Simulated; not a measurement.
# Mo2Ni6, PBE: a self-consistent calculation at fixed positions

Program: an electronic-structure code (development build), plane waves with its own PAW datasets. The cell is a known structure type with other elements put in, then strained and with its atoms displaced. It was generated, and needn't be a real material.

## Input

Lengths are in Å, energies in eV and positions fractional. Keys for the starting density, mixing and convergence are left out.

```yaml
crystal:
  lattice:
    - [5.167221, 0.146779, 0.050567]
    - [-2.456496, 4.243908, -0.029731]
    - [0.040581, -0.004121, 4.104146]
  atoms:
    - { symbol: Mo, position: [0.388466, 0.642961, 0.228917] }
    - { symbol: Mo, position: [0.595703, 0.333001, 0.740661] }
    - { symbol: Ni, position: [0.818049, 0.652002, 0.265341] }
    - { symbol: Ni, position: [0.163163, 0.835074, 0.718899] }
    - { symbol: Ni, position: [0.32887, 0.170582, 0.258627] }
    - { symbol: Ni, position: [0.155802, 0.304439, 0.777675] }
    - { symbol: Ni, position: [0.872536, 0.19681, 0.203454] }
    - { symbol: Ni, position: [0.695502, 0.813153, 0.702261] }
kpoints:
  mp_grid: { grid: [4, 4, 5], shift: [0.5, 0.0, 0.5] }
magnetization:
  spin_polarized: false
scf:
  occupations: { method: gaussian, width: 0.018 }
  lower_state_search: "off"
hamiltonian:
  pseudopotentials: { kind: paw }
  xc: pbe
basis:
  ecutwfc: 420
```

## Result

- Free energy: -44947.3187 eV per cell, -5618.4148 eV per atom (its zero depends on the PAW datasets)
- Energy extrapolated to zero smearing: -44947.3179 eV per cell
- Valence electrons: 136
- k-points at the start of the run: 40
- Spin: not polarised

Electrons near each atom are the smooth valence density's integral over a sphere (radii in Å: Mo 1.40, Ni 1.38). The spheres may overlap, only waves up to 11 Å⁻¹ are summed, and the values aren't ionic charges.

| Atom | Electrons |
|---|---|
| Mo 1 | 13.14 |
| Mo 2 | 13.24 |
| Ni 3 | 18.52 |
| Ni 4 | 18.03 |
| Ni 5 | 18.57 |
| Ni 6 | 18.53 |
| Ni 7 | 18.08 |
| Ni 8 | 18.55 |

Long-wave Fourier components of the smooth valence density, as the integral over the cell of the density times exp(-iG·r), in electrons:

| h k l | d, Å | Re | Im |
|---|---|---|---|
| 1 0 0 | 4.545 | 4.87 | -0.75 |
| 1 -1 0 | 4.319 | 21.7 | -3.30 |
| 0 1 0 | 4.312 | 0.72 | -3.46 |
| 0 0 1 | 4.104 | -2.01 | -0.38 |
| 1 0 1 | 3.070 | 14.3 | -0.87 |
| 1 0 -1 | 3.022 | -7.39 | -3.42 |
| 1 -1 1 | 3.002 | -7.05 | 10.8 |
| 0 1 -1 | 2.977 | 9.08 | -16.5 |
| 0 1 1 | 2.968 | -13.9 | -5.84 |
| 1 -1 -1 | 2.949 | 0.88 | 5.67 |
| 2 -1 0 | 2.580 | -14.8 | 8.86 |
| 1 1 0 | 2.575 | -13.5 | -8.47 |
| 1 -2 0 | 2.452 | -14.6 | -2.80 |
| 2 0 0 | 2.273 | -30.0 | 1.95 |

This state isn't known to be the ground state. Spin polarisation was switched off, and a magnetic state may lie much lower.
